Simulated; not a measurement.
# B2F6, PBE: a self-consistent calculation at fixed positions

Program: an electronic-structure code (development build), plane waves with its own PAW datasets. The cell is a known structure type with other elements put in, then strained and with its atoms displaced. It was generated, and needn't be a real material.

## Input

Lengths are in Å, energies in eV and positions fractional. Keys for the starting density, mixing and convergence are left out.

```yaml
crystal:
  lattice:
    - [2.289442, -4.03407, -0.025691]
    - [-0.086692, 2.577449, -3.648129]
    - [2.438473, 3.998365, 0.10894]
  atoms:
    - { symbol: B, position: [0.231095, 0.766515, 0.69942] }
    - { symbol: B, position: [0.762093, 0.241037, 0.28238] }
    - { symbol: F, position: [0.43356, 0.001312, 0.005207] }
    - { symbol: F, position: [0.994846, 0.4337, 0.993164] }
    - { symbol: F, position: [0.571475, 0.572926, 0.000349] }
    - { symbol: F, position: [0.074004, 0.497435, 0.506486] }
    - { symbol: F, position: [0.497697, 0.070036, 0.497485] }
    - { symbol: F, position: [0.934551, 0.928686, 0.503729] }
kpoints:
  mp_grid: { grid: [5, 5, 5], shift: [0.5, 0.0, 0.5] }
magnetization:
  spin_polarized: false
scf:
  occupations: { method: gaussian, width: 0.038 }
  lower_state_search: "off"
hamiltonian:
  pseudopotentials: { kind: paw }
  xc: pbe
basis:
  ecutwfc: 420
```

## Result

- Free energy: -5159.9173 eV per cell, -644.9897 eV per atom (its zero depends on the PAW datasets)
- Energy extrapolated to zero smearing: -5159.9173 eV per cell
- Valence electrons: 48
- k-points at the start of the run: 63
- Spin: not polarised

Electrons near each atom are the smooth valence density's integral over a sphere (radii in Å: B 1.15, F 0.96). The spheres may overlap, only waves up to 11 Å⁻¹ are summed, and the values aren't ionic charges.

| Atom | Electrons |
|---|---|
| B 1 | 3.61 |
| B 2 | 3.36 |
| F 3 | 6.75 |
| F 4 | 6.73 |
| F 5 | 6.73 |
| F 6 | 6.85 |
| F 7 | 6.81 |
| F 8 | 6.81 |

Long-wave Fourier components of the smooth valence density, as its integral over the cell times exp(-iG·r), in electrons:

| h k l | d, Å | Re | Im |
|---|---|---|---|
| 0 0 1 | 3.921 | -0.44 | 0.30 |
| 1 0 0 | 3.777 | 0.16 | 0.01 |
| 1 -1 -1 | 3.721 | 0.18 | -0.01 |
| 0 1 0 | 3.688 | 0.11 | 0.12 |
| 1 0 -1 | 3.318 | -11.3 | -0.05 |
| 1 -1 0 | 3.308 | -11.3 | -0.36 |
| 0 1 1 | 3.183 | -11.1 | -0.45 |
| 0 1 -1 | 2.367 | -6.56 | 0.55 |
| 1 0 1 | 2.361 | -6.61 | 1.39 |
| 1 -1 -2 | 2.337 | -6.45 | -0.18 |
| 2 -1 -1 | 2.319 | -9.92 | -0.12 |
| 1 1 0 | 2.260 | -9.62 | -0.08 |
| 1 -2 -1 | 2.232 | -9.15 | 0.02 |
| 1 -1 1 | 2.039 | -0.07 | -0.07 |

This state isn't known to be the ground state.
